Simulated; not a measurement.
# Tm2Ni2Mg3, PBE: a self-consistent calculation at fixed positions

Program: an electronic-structure code (development build), plane waves with its own PAW datasets. The cell is a known structure type with other elements put in, then strained and with its atoms displaced. It was generated, and needn't be a real material.

## Input

Lengths are in Å, energies in eV and positions fractional. Keys for the starting density, mixing and convergence are left out.

```yaml
crystal:
  lattice:
    - [3.992952, 0.11934, 0.057145]
    - [1.678495, -10.591572, 0.385823]
    - [-0.052542, 0.123278, -3.638318]
  atoms:
    - { symbol: Tm, position: [0.18478, 0.649236, 0.977516] }
    - { symbol: Tm, position: [0.838881, 0.34308, 0.00922] }
    - { symbol: Ni, position: [0.265809, 0.427904, 0.524312] }
    - { symbol: Ni, position: [0.700059, 0.580053, 0.488034] }
    - { symbol: Mg, position: [0.439281, 0.1465, 0.493266] }
    - { symbol: Mg, position: [0.559194, 0.846397, 0.515663] }
    - { symbol: Mg, position: [0.005265, 0.00964, 0.975287] }
kpoints:
  mp_grid: { grid: [5, 2, 5], shift: [0.5, 0.5, 0.5] }
magnetization:
  spin_polarized: false
scf:
  occupations: { method: fermi_dirac }
  lower_state_search: "off"
hamiltonian:
  pseudopotentials: { kind: paw }
  xc: pbe
basis:
  ecutwfc: 420
```

## Result

- Free energy: -43274.7011 eV per cell, -6182.1002 eV per atom (its zero depends on the PAW datasets)
- Energy extrapolated to zero smearing: -43274.2731 eV per cell
- Valence electrons: 112
- k-points at the start of the run: 25
- Spin: not polarised

Electrons near each atom are the smooth valence density's integral over a sphere (radii in Å: Tm 1.40, Ni 1.38, Mg 1.40). The spheres may overlap, only waves up to 11 Å⁻¹ are summed, and the values aren't ionic charges.

| Atom | Electrons |
|---|---|
| Tm 1 | 20.92 |
| Tm 2 | 20.89 |
| Ni 3 | 17.57 |
| Ni 4 | 17.55 |
| Mg 5 | 8.89 |
| Mg 6 | 8.86 |
| Mg 7 | 8.87 |

Long-wave Fourier components of the smooth valence density, as its integral over the cell times exp(-iG·r), in electrons:

| h k l | d, Å | Re | Im |
|---|---|---|---|
| 0 1 0 | 10.618 | -35.6 | -0.16 |
| 0 2 0 | 5.309 | 8.38 | -2.92 |
| 1 0 0 | 3.962 | 3.70 | -2.26 |
| 1 1 0 | 3.875 | 2.85 | -2.60 |
| 0 0 1 | 3.631 | -2.59 | 4.22 |
| 1 -1 0 | 3.568 | -11.7 | 6.11 |
| 0 3 0 | 3.539 | 22.3 | 0.35 |
| 0 1 -1 | 3.510 | 6.95 | -1.40 |
| 1 2 0 | 3.386 | -7.22 | 0.81 |
| 0 1 1 | 3.365 | 2.86 | -2.40 |
| 0 2 -1 | 3.098 | -15.0 | -1.52 |
| 1 -2 0 | 3.000 | 12.3 | -6.27 |
| 0 2 1 | 2.905 | -15.1 | 1.19 |
| 1 3 0 | 2.822 | 13.0 | -1.55 |

This state isn't known to be the ground state.
